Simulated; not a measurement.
# In4O6B2Pt, r2SCAN: a self-consistent calculation at fixed positions

Program: an electronic-structure code (development build), plane waves with its own PAW datasets. The cell is a stack of two films. It was generated, and needn't be a real material.

## Input

Lengths are in Å, energies in eV and positions fractional. Keys for the starting density, mixing and convergence are left out.

```yaml
crystal:
  lattice:
    - [4.743478, -0.022346, -0.000315]
    - [2.352384, 4.069804, -0.035725]
    - [-0.000663, -0.086344, 9.791328]
  atoms:
    - { symbol: In, position: [0.767, 0.827531, 0.068779] }
    - { symbol: In, position: [0.129135, 0.141629, 0.33708] }
    - { symbol: O, position: [0.477331, 0.107122, 0.495064] }
    - { symbol: O, position: [0.787263, 0.53542, 0.506012] }
    - { symbol: O, position: [0.027069, 0.842033, 0.506235] }
    - { symbol: O, position: [0.697823, 0.234804, 0.217338] }
    - { symbol: O, position: [0.425901, 0.785016, 0.216778] }
    - { symbol: O, position: [0.10661, 0.520586, 0.210005] }
    - { symbol: B, position: [0.769051, 0.827399, 0.500256] }
    - { symbol: B, position: [0.37456, 0.521962, 0.225693] }
    - { symbol: Pt, position: [0.390195, 0.942704, 0.77987] }
    - { symbol: In, position: [0.764669, 0.257765, 0.684864] }
    - { symbol: In, position: [0.05192, 0.580304, 0.862859] }
kpoints:
  mp_grid: { grid: [5, 5, 2], shift: [0.0, 0.0, 0.0] }
magnetization:
  spin_polarized: false
scf:
  occupations: { method: cold, width: 0.04 }
  lower_state_search: "off"
hamiltonian:
  pseudopotentials: { kind: paw }
  xc: r2scan
basis:
  ecutwfc: 500
```

## Result

- Free energy: -38711.0404 eV per cell, -2977.7723 eV per atom (its zero depends on the PAW datasets)
- Energy extrapolated to zero smearing: -38711.0404 eV per cell
- Valence electrons: 112
- k-points at the start of the run: 26
- Spin: not polarised

Electrons near each atom are the smooth valence density's integral over a sphere (radii in Å: In 1.40, O 0.95, B 1.15, Pt 1.40). The spheres may overlap, only waves up to 11 Å⁻¹ are summed, and the values aren't ionic charges.

| Atom | Electrons |
|---|---|
| In 1 | 11.60 |
| In 2 | 11.57 |
| O 3 | 5.86 |
| O 4 | 5.90 |
| O 5 | 5.95 |
| O 6 | 5.82 |
| O 7 | 5.97 |
| O 8 | 6.04 |
| B 9 | 6.22 |
| B 10 | 5.47 |
| Pt 11 | 16.91 |
| In 12 | 11.32 |
| In 13 | 11.61 |

Long-wave Fourier components of the smooth valence density, as its integral over the cell times exp(-iG·r), in electrons:

| h k l | d, Å | Re | Im |
|---|---|---|---|
| 0 0 1 | 9.790 | -5.18 | 2.25 |
| 0 0 2 | 4.895 | -18.3 | 1.41 |
| 1 0 0 | 4.118 | 4.58 | 3.44 |
| 1 1 0 | 4.084 | -13.7 | -5.55 |
| 0 1 0 | 4.080 | 11.7 | 5.68 |
| 1 0 1 | 3.808 | -2.10 | -5.50 |
| 0 1 -1 | 3.790 | -3.58 | 10.8 |
| 1 0 -1 | 3.784 | 0.67 | 3.68 |
| 1 1 -1 | 3.781 | -13.4 | 11.7 |
| 1 1 1 | 3.757 | -6.16 | 7.30 |
| 0 1 1 | 3.743 | -7.14 | 18.2 |
| 0 0 3 | 3.263 | -20.6 | -3.46 |
| 1 0 2 | 3.165 | 29.9 | 22.7 |
| 0 1 -2 | 3.162 | -2.99 | 9.62 |

This state isn't known to be the ground state.
